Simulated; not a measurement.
# AgTe2Co2, PBE: a self-consistent calculation at fixed positions

Program: an electronic-structure code (development build), plane waves with its own PAW datasets. The cell is a known structure type with other elements put in, at an estimated volume. It was generated, and needn't be a real material.

## Input

Lengths are in Å, energies in eV and positions fractional. Keys for the starting density, mixing and convergence are left out.

```yaml
crystal:
  lattice:
    - [0.0, 3.943195, 0.0]
    - [3.943195, 0.0, 0.0]
    - [1.971597, 1.971597, -6.916131]
  atoms:
    - { symbol: Ag, position: [0.0, 0.0, 0.0] }
    - { symbol: Te, position: [0.3537, 0.3537, 0.2926] }
    - { symbol: Te, position: [0.6463, 0.6463, 0.7074] }
    - { symbol: Co, position: [0.75, 0.25, 0.5] }
    - { symbol: Co, position: [0.25, 0.75, 0.5] }
kpoints:
  mp_grid: { grid: [5, 5, 3], shift: [0.0, 0.0, 0.0] }
magnetization:
  spin_polarized: false
scf:
  occupations: { method: fermi_dirac }
  lower_state_search: "off"
hamiltonian:
  pseudopotentials: { kind: paw }
  xc: pbe
basis:
  ecutwfc: 420
```

## Result

- Free energy: -31801.7369 eV per cell, -6360.3474 eV per atom (its zero depends on the PAW datasets)
- Energy extrapolated to zero smearing: -31801.6592 eV per cell
- Valence electrons: 85
- k-points at the start of the run: 24
- Spin: not polarised

Electrons near each atom are the smooth valence density's integral over a sphere (radii in Å: Ag 1.40, Te 1.40, Co 1.39). The spheres may overlap, only waves up to 11 Å⁻¹ are summed, and the values aren't ionic charges.

| Atom | Electrons |
|---|---|
| Ag 1 | 17.77 |
| Te 2 | 14.31 |
| Te 3 | 14.31 |
| Co 4 | 16.98 |
| Co 5 | 16.98 |

Long-wave Fourier components of the smooth valence density, as its integral over the cell times exp(-iG·r), in electrons:

| h k l | d, Å | Re | Im |
|---|---|---|---|
| 0 0 1 | 6.916 | -22.0 | 0.00 |
| 0 1 1 | 3.792 | 1.03 | 0.00 |
| 1 0 1 | 3.792 | 1.03 | 0.00 |
| 0 1 0 | 3.792 | 1.03 | 0.00 |
| 1 0 0 | 3.792 | 1.03 | 0.00 |
| 0 0 2 | 3.458 | 22.8 | 0.00 |
| 0 1 2 | 2.997 | 29.9 | 0.00 |
| 0 1 -1 | 2.997 | 29.9 | 0.00 |
| 1 0 2 | 2.997 | 29.9 | 0.00 |
| 1 0 -1 | 2.997 | 29.9 | 0.00 |
| 1 1 1 | 2.788 | 5.24 | 0.00 |
| 1 -1 0 | 2.788 | 5.24 | 0.00 |
| 1 1 0 | 2.586 | 30.1 | 0.00 |
| 1 1 2 | 2.586 | 30.1 | 0.00 |

This state isn't known to be the ground state.
